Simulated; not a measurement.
# Mn2Na2Sb2, r2SCANh: a self-consistent calculation at fixed positions

Program: an electronic-structure code (development build), plane waves with its own PAW datasets. The cell is a known structure type with other elements put in, at an estimated volume. It was generated, and needn't be a real material.

## Input

Lengths are in Å, energies in eV and positions fractional. Keys for the starting density, mixing and convergence are left out.

```yaml
crystal:
  lattice:
    - [4.549165, 0.0, 0.0]
    - [0.0, 4.549165, 0.0]
    - [0.0, 0.0, 7.469507]
  atoms:
    - { symbol: Mn, position: [0.0, 0.0, 0.0], spin: 4.5 }
    - { symbol: Mn, position: [0.5, 0.5, 0.0], spin: -4.5 }
    - { symbol: Na, position: [0.5, 0.0, 0.63839] }
    - { symbol: Na, position: [0.0, 0.5, 0.36161] }
    - { symbol: Sb, position: [0.5, 0.0, 0.22429] }
    - { symbol: Sb, position: [0.0, 0.5, 0.77571] }
kpoints:
  mp_grid: { grid: [4, 4, 3], shift: [0, 0, 0] }
magnetization:
  spin_polarized: true
scf:
  occupations: { method: fermi_dirac }
hamiltonian:
  pseudopotentials: { kind: paw }
  xc: r2scanh
basis:
  ecutwfc: 500
```

## Result

- Free energy: -23785.3842 eV per cell, -3964.2307 eV per atom (its zero depends on the PAW datasets)
- Energy extrapolated to zero smearing: -23785.3841 eV per cell
- Valence electrons: 78
- k-points at the start of the run: 12
- Spin: collinear
- Total spin moment of the cell: about 0.0 μB

Electrons near each atom are the smooth valence density's integral over a sphere (radii in Å: Mn 1.40, Na 1.40, Sb 1.40). The spheres may overlap, only waves up to 11 Å⁻¹ are summed, and the values aren't ionic charges. The spin moments are the program's own, from other spheres that don't overlap.

| Atom | Electrons | Spin moment, μB |
|---|---|---|
| Mn 1 | 13.92 | 4.40 |
| Mn 2 | 13.92 | -4.40 |
| Na 3 | 8.22 | 0.00 |
| Na 4 | 8.22 | 0.00 |
| Sb 5 | 13.27 | 0.00 |
| Sb 6 | 13.27 | 0.00 |

Long-wave Fourier components of the smooth valence density, as its integral over the cell times exp(-iG·r), in electrons:

| h k l | d, Å | Re | Im |
|---|---|---|---|
| 0 0 1 | 7.470 | 21.5 | 0.00 |
| 0 1 1 | 3.885 | 0.00 | -10.2 |
| 0 1 -1 | 3.885 | 0.00 | 10.2 |
| 1 0 1 | 3.885 | 0.00 | 10.2 |
| 1 0 -1 | 3.885 | 0.00 | -10.2 |
| 0 0 2 | 3.735 | 0.70 | 0.00 |
| 1 1 0 | 3.217 | -11.1 | 0.00 |
| 1 -1 0 | 3.217 | -11.1 | 0.00 |
| 1 1 1 | 2.954 | 26.1 | 0.00 |
| 1 1 -1 | 2.954 | 26.1 | 0.00 |
| 1 -1 1 | 2.954 | 26.1 | 0.00 |
| 1 -1 -1 | 2.954 | 26.1 | 0.00 |
| 0 1 2 | 2.887 | 0.00 | -18.4 |
| 0 1 -2 | 2.887 | 0.00 | 18.4 |

This state isn't known to be the ground state.
